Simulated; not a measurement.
# SiCaO4Li2, PBE: a self-consistent calculation at fixed positions

Program: an electronic-structure code (development build), plane waves with its own PAW datasets. The cell matches entry 1529968 of the Crystallography Open Database, at 1.042 times its volume per atom.

## Input

Lengths are in Å, energies in eV and positions fractional. Keys for the starting density, mixing and convergence are left out.

```yaml
crystal:
  lattice:
    - [-2.557979, 2.557979, 3.28731]
    - [2.557979, -2.557979, 3.28731]
    - [2.557979, 2.557979, -3.28731]
  atoms:
    - { symbol: Si, position: [0.0, 0.0, 0.0], spin: 0.125 }
    - { symbol: Ca, position: [0.5, 0.5, 0.0], spin: 0.125 }
    - { symbol: O, position: [0.331, 0.331, 0.378], spin: 0.125 }
    - { symbol: O, position: [0.669, 0.047, 0.0], spin: 0.125 }
    - { symbol: O, position: [0.953, 0.953, 0.622], spin: 0.125 }
    - { symbol: O, position: [0.047, 0.669, 0.0], spin: 0.125 }
    - { symbol: Li, position: [0.75, 0.25, 0.5], spin: 0.125 }
    - { symbol: Li, position: [0.25, 0.75, 0.5], spin: 0.125 }
kpoints:
  mp_grid: { grid: [5, 5, 5], shift: [0.0, 0.0, 0.0] }
magnetization:
  spin_polarized: true
scf:
  occupations: { method: fermi_dirac, width: 0.0267 }
hamiltonian:
  pseudopotentials: { kind: paw }
  xc: pbe
basis:
  ecutwfc: 420
total_charge: -1.0
```

## Result

- Free energy: -5132.2777 eV per cell, -641.5347 eV per atom (its zero depends on the PAW datasets)
- Energy extrapolated to zero smearing: -5132.2758 eV per cell
- Valence electrons: 45
- k-points at the start of the run: 18
- Spin: collinear
- Total spin moment of the cell: about 0.8 μB

Electrons near each atom are the smooth valence density's integral over a sphere (radii in Å: Si 1.40, Ca 1.40, O 0.95, Li 1.40). The spheres may overlap, only waves up to 11 Å⁻¹ are summed, and the values aren't ionic charges. The spin moments are the program's own, from other spheres that don't overlap.

| Atom | Electrons | Spin moment, μB |
|---|---|---|
| Si 1 | 7.01 | 0.00 |
| Ca 2 | 8.71 | 0.19 |
| O 3 | 5.85 | 0.01 |
| O 4 | 5.85 | 0.01 |
| O 5 | 5.85 | 0.01 |
| O 6 | 5.85 | 0.01 |
| Li 7 | 3.69 | 0.02 |
| Li 8 | 3.69 | 0.02 |

Long-wave Fourier components of the smooth valence density, as its integral over the cell times exp(-iG·r), in electrons:

| h k l | d, Å | Re | Im |
|---|---|---|---|
| 0 1 0 | 4.038 | -0.31 | 0.00 |
| 0 1 -1 | 4.038 | -0.31 | 0.00 |
| 1 0 0 | 4.038 | -0.31 | 0.00 |
| 1 0 -1 | 4.038 | -0.31 | 0.00 |
| 0 0 1 | 3.618 | 6.58 | 0.00 |
| 1 -1 0 | 3.618 | 6.58 | 0.00 |
| 1 1 -1 | 3.287 | -0.63 | 0.00 |
| 1 -1 1 | 2.558 | -2.70 | 0.00 |
| 1 -1 -1 | 2.558 | -2.70 | 0.00 |
| 0 2 -1 | 2.433 | 7.97 | -13.0 |
| 1 1 0 | 2.433 | 7.97 | 13.0 |
| 1 1 -2 | 2.433 | 7.97 | 13.0 |
| 2 0 -1 | 2.433 | 7.97 | -13.0 |
| 1 0 1 | 2.161 | -6.11 | 6.83 |

This state isn't known to be the ground state.
